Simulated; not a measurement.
# I6Ag2Ge2, PBE: a self-consistent calculation at fixed positions

Program: an electronic-structure code (development build), plane waves with its own PAW datasets. The cell is a known structure type with other elements put in, then strained and with its atoms displaced. It was generated, and needn't be a real material.

## Input

Lengths are in Å, energies in eV and positions fractional. Keys for the starting density, mixing and convergence are left out.

```yaml
crystal:
  lattice:
    - [3.470835, 5.937356, 0.007296]
    - [-3.436967, 5.917802, -0.019987]
    - [0.015343, -3.958868, 6.660177]
  atoms:
    - { symbol: I, position: [0.590863, 0.998613, 0.728439] }
    - { symbol: I, position: [0.175816, 0.581789, 0.691789] }
    - { symbol: I, position: [0.96599, 0.206253, 0.735032] }
    - { symbol: I, position: [0.387642, 0.085171, 0.33165] }
    - { symbol: I, position: [0.849777, 0.460824, 0.306377] }
    - { symbol: I, position: [0.996815, 0.844546, 0.294958] }
    - { symbol: Ag, position: [0.368728, 0.353786, 0.102526] }
    - { symbol: Ag, position: [0.618758, 0.641964, 0.906251] }
    - { symbol: Ge, position: [0.146024, 0.175809, 0.487493] }
    - { symbol: Ge, position: [0.877624, 0.805147, 0.523348] }
kpoints:
  mp_grid: { grid: [3, 3, 3], shift: [0.0, 0.5, 0.5] }
magnetization:
  spin_polarized: false
scf:
  occupations: { method: fermi_dirac }
  lower_state_search: "off"
hamiltonian:
  pseudopotentials: { kind: paw }
  xc: pbe
basis:
  ecutwfc: 420
```

## Result

- Free energy: -68836.2188 eV per cell, -6883.6219 eV per atom (its zero depends on the PAW datasets)
- Energy extrapolated to zero smearing: -68836.2043 eV per cell
- Valence electrons: 168
- k-points at the start of the run: 14
- Spin: not polarised

Electrons near each atom are the smooth valence density's integral over a sphere (radii in Å: I 1.40, Ag 1.40, Ge 1.40). The spheres may overlap, only waves up to 11 Å⁻¹ are summed, and the values aren't ionic charges.

| Atom | Electrons |
|---|---|
| I 1 | 15.23 |
| I 2 | 15.55 |
| I 3 | 15.24 |
| I 4 | 15.47 |
| I 5 | 15.47 |
| I 6 | 15.31 |
| Ag 7 | 17.84 |
| Ag 8 | 17.88 |
| Ge 9 | 13.86 |
| Ge 10 | 14.14 |

Long-wave Fourier components of the smooth valence density, as its integral over the cell times exp(-iG·r), in electrons:

| h k l | d, Å | Re | Im |
|---|---|---|---|
| 0 0 1 | 6.656 | -22.5 | 2.42 |
| 1 0 0 | 5.741 | 13.0 | -1.54 |
| 0 1 0 | 5.693 | 1.44 | -5.36 |
| 1 1 -1 | 5.686 | 9.20 | -9.24 |
| 0 1 -1 | 5.131 | -18.3 | -1.50 |
| 1 0 -1 | 5.119 | -26.7 | 7.69 |
| 1 1 0 | 5.092 | -29.9 | 5.32 |
| 1 0 1 | 3.844 | -44.3 | 1.05 |
| 1 1 -2 | 3.822 | -45.1 | 0.90 |
| 0 1 1 | 3.810 | -32.3 | 1.19 |
| 1 -1 0 | 3.454 | 23.1 | -5.30 |
| 2 1 -1 | 3.438 | 13.3 | -4.89 |
| 1 2 -1 | 3.422 | 23.2 | 9.97 |
| 0 1 -2 | 3.329 | 6.50 | -2.35 |

This state isn't known to be the ground state.
